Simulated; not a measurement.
# Fe2O6Ba2, r2SCAN: a self-consistent calculation at fixed positions

Program: an electronic-structure code (development build), plane waves with its own PAW datasets. The cell matches entry 4124844 of the Crystallography Open Database, at 1.040 times its volume per atom.

## Input

Lengths are in Å, energies in eV and positions fractional. Keys for the starting density, mixing and convergence are left out.

```yaml
crystal:
  lattice:
    - [8.14664584, 0.0, 0.0]
    - [0.0, 4.07332292, 0.0]
    - [0.0, 0.0, 4.07332292]
  atoms:
    - { symbol: Fe, position: [0.25, 0.5, 0.5] }
    - { symbol: Fe, position: [0.75, 0.5, 0.5] }
    - { symbol: O, position: [0.25, 0.5, 0.0] }
    - { symbol: O, position: [0.75, 0.5, 0.0] }
    - { symbol: O, position: [0.0, 0.5, 0.5] }
    - { symbol: O, position: [0.5, 0.5, 0.5] }
    - { symbol: O, position: [0.25, 0.0, 0.5] }
    - { symbol: O, position: [0.75, 0.0, 0.5] }
    - { symbol: Ba, position: [0.0, 0.0, 0.0] }
    - { symbol: Ba, position: [0.5, 0.0, 0.0] }
kpoints:
  mp_grid: { grid: [3, 5, 5], shift: [0.5, 0.5, 0.5] }
magnetization:
  spin_polarized: true
scf:
  occupations: { method: fermi_dirac }
hamiltonian:
  pseudopotentials: { kind: paw }
  xc: r2scan
total_charge: 1
basis:
  ecutwfc: 500
```

## Result

- Free energy: -24326.9567 eV per cell, -2432.6957 eV per atom (its zero depends on the PAW datasets)
- Energy extrapolated to zero smearing: -24326.8812 eV per cell
- Valence electrons: 87
- k-points at the start of the run: 12
- Spin: collinear
- Total spin moment of the cell: about 8.8 μB

Electrons near each atom are the smooth valence density's integral over a sphere (radii in Å: Fe 1.40, O 0.95, Ba 1.40). The spheres may overlap, only waves up to 11 Å⁻¹ are summed, and the values aren't ionic charges. The spin moments are the program's own, from other spheres that don't overlap.

| Atom | Electrons | Spin moment, μB |
|---|---|---|
| Fe 1 | 15.56 | 3.37 |
| Fe 2 | 15.56 | 3.37 |
| O 3 | 5.55 | 0.26 |
| O 4 | 5.55 | 0.26 |
| O 5 | 5.55 | 0.23 |
| O 6 | 5.55 | 0.23 |
| O 7 | 5.55 | 0.26 |
| O 8 | 5.55 | 0.26 |
| Ba 9 | 7.35 | 0.00 |
| Ba 10 | 7.35 | 0.00 |

Long-wave Fourier components of the smooth valence density, as its integral over the cell times exp(-iG·r), in electrons:

| h k l | d, Å | Re | Im |
|---|---|---|---|
| 0 0 1 | 4.073 | -25.1 | 0.00 |
| 0 1 0 | 4.073 | -25.1 | 0.00 |
| 2 0 0 | 4.073 | -25.1 | 0.00 |
| 0 1 1 | 2.880 | 19.3 | 0.00 |
| 0 1 -1 | 2.880 | 19.3 | 0.00 |
| 2 0 1 | 2.880 | 19.3 | 0.00 |
| 2 0 -1 | 2.880 | 19.3 | 0.00 |
| 2 1 0 | 2.880 | 19.3 | 0.00 |
| 2 -1 0 | 2.880 | 19.3 | 0.00 |
| 2 1 1 | 2.352 | 6.58 | 0.00 |
| 2 1 -1 | 2.352 | 6.58 | 0.00 |
| 2 -1 1 | 2.352 | 6.58 | 0.00 |
| 2 -1 -1 | 2.352 | 6.58 | 0.00 |
| 0 0 2 | 2.037 | 37.3 | 0.00 |

This state isn't known to be the ground state.
